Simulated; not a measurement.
# Cs2TiCl6Na, r2SCAN: a self-consistent calculation at fixed positions

Program: an electronic-structure code (development build), plane waves with its own PAW datasets. The cell is a known structure type with other elements put in, at an estimated volume. It was generated, and needn't be a real material.

## Input

Lengths are in Å, energies in eV and positions fractional. Keys for the starting density, mixing and convergence are left out.

```yaml
crystal:
  lattice:
    - [0.0, 5.225932, 5.225932]
    - [5.225932, 0.0, 5.225932]
    - [5.225932, 5.225932, 0.0]
  atoms:
    - { symbol: Cs, position: [0.75, 0.75, 0.75] }
    - { symbol: Cs, position: [0.25, 0.25, 0.25] }
    - { symbol: Ti, position: [0.5, 0.5, 0.5] }
    - { symbol: Cl, position: [0.26496, 0.73504, 0.73504] }
    - { symbol: Cl, position: [0.73504, 0.26496, 0.73504] }
    - { symbol: Cl, position: [0.73504, 0.26496, 0.26496] }
    - { symbol: Cl, position: [0.26496, 0.73504, 0.26496] }
    - { symbol: Cl, position: [0.73504, 0.73504, 0.26496] }
    - { symbol: Cl, position: [0.26496, 0.26496, 0.73504] }
    - { symbol: Na, position: [0.0, 0.0, 0.0] }
kpoints:
  mp_grid: { grid: [3, 3, 3], shift: [0.0, 0.0, 0.0] }
magnetization:
  spin_polarized: true
  magnetic_field: 74.18
scf:
  occupations: { method: gaussian, width: 0.0258 }
hamiltonian:
  pseudopotentials: { kind: paw }
  xc: r2scan
basis:
  ecutwfc: 500
```

## Result

- Free energy: -21887.7847 eV per cell, -2188.7785 eV per atom (its zero depends on the PAW datasets)
- Energy extrapolated to zero smearing: -21887.7847 eV per cell
- Valence electrons: 81
- k-points at the start of the run: 14 (the crystal's symmetry wasn't imposed)
- Spin: collinear
- Total spin moment of the cell: about 1.0 μB

Electrons near each atom are the smooth valence density's integral over a sphere (radii in Å: Cs 1.40, Ti 1.40, Cl 1.28, Na 1.40). The spheres may overlap, only waves up to 11 Å⁻¹ are summed, and the values aren't ionic charges. The spin moments are the program's own, from other spheres that don't overlap.

| Atom | Electrons | Spin moment, μB |
|---|---|---|
| Cs 1 | 6.68 | 0.00 |
| Cs 2 | 6.68 | 0.00 |
| Ti 3 | 10.72 | 0.83 |
| Cl 4 | 6.26 | 0.01 |
| Cl 5 | 6.26 | -0.01 |
| Cl 6 | 6.26 | 0.01 |
| Cl 7 | 6.26 | -0.01 |
| Cl 8 | 6.26 | -0.01 |
| Cl 9 | 6.26 | -0.01 |
| Na 10 | 8.25 | 0.00 |

Long-wave Fourier components of the smooth valence density, as its integral over the cell times exp(-iG·r), in electrons:

| h k l | d, Å | Re | Im |
|---|---|---|---|
| 0 0 1 | 6.034 | -5.48 | 0.00 |
| 0 1 0 | 6.034 | -5.48 | 0.00 |
| 1 0 0 | 6.034 | -5.50 | 0.00 |
| 1 1 1 | 6.034 | -5.50 | 0.00 |
| 0 1 1 | 5.226 | 17.0 | 0.00 |
| 1 0 1 | 5.226 | 17.0 | 0.00 |
| 1 1 0 | 5.226 | 17.0 | 0.00 |
| 0 1 -1 | 3.695 | 15.0 | 0.00 |
| 1 0 -1 | 3.695 | 15.0 | 0.00 |
| 1 1 2 | 3.695 | 15.0 | 0.00 |
| 1 2 1 | 3.695 | 15.0 | 0.00 |
| 1 -1 0 | 3.695 | 15.0 | 0.00 |
| 2 1 1 | 3.695 | 15.1 | 0.00 |
| 0 1 2 | 3.151 | 0.07 | 0.00 |

This state isn't known to be the ground state.
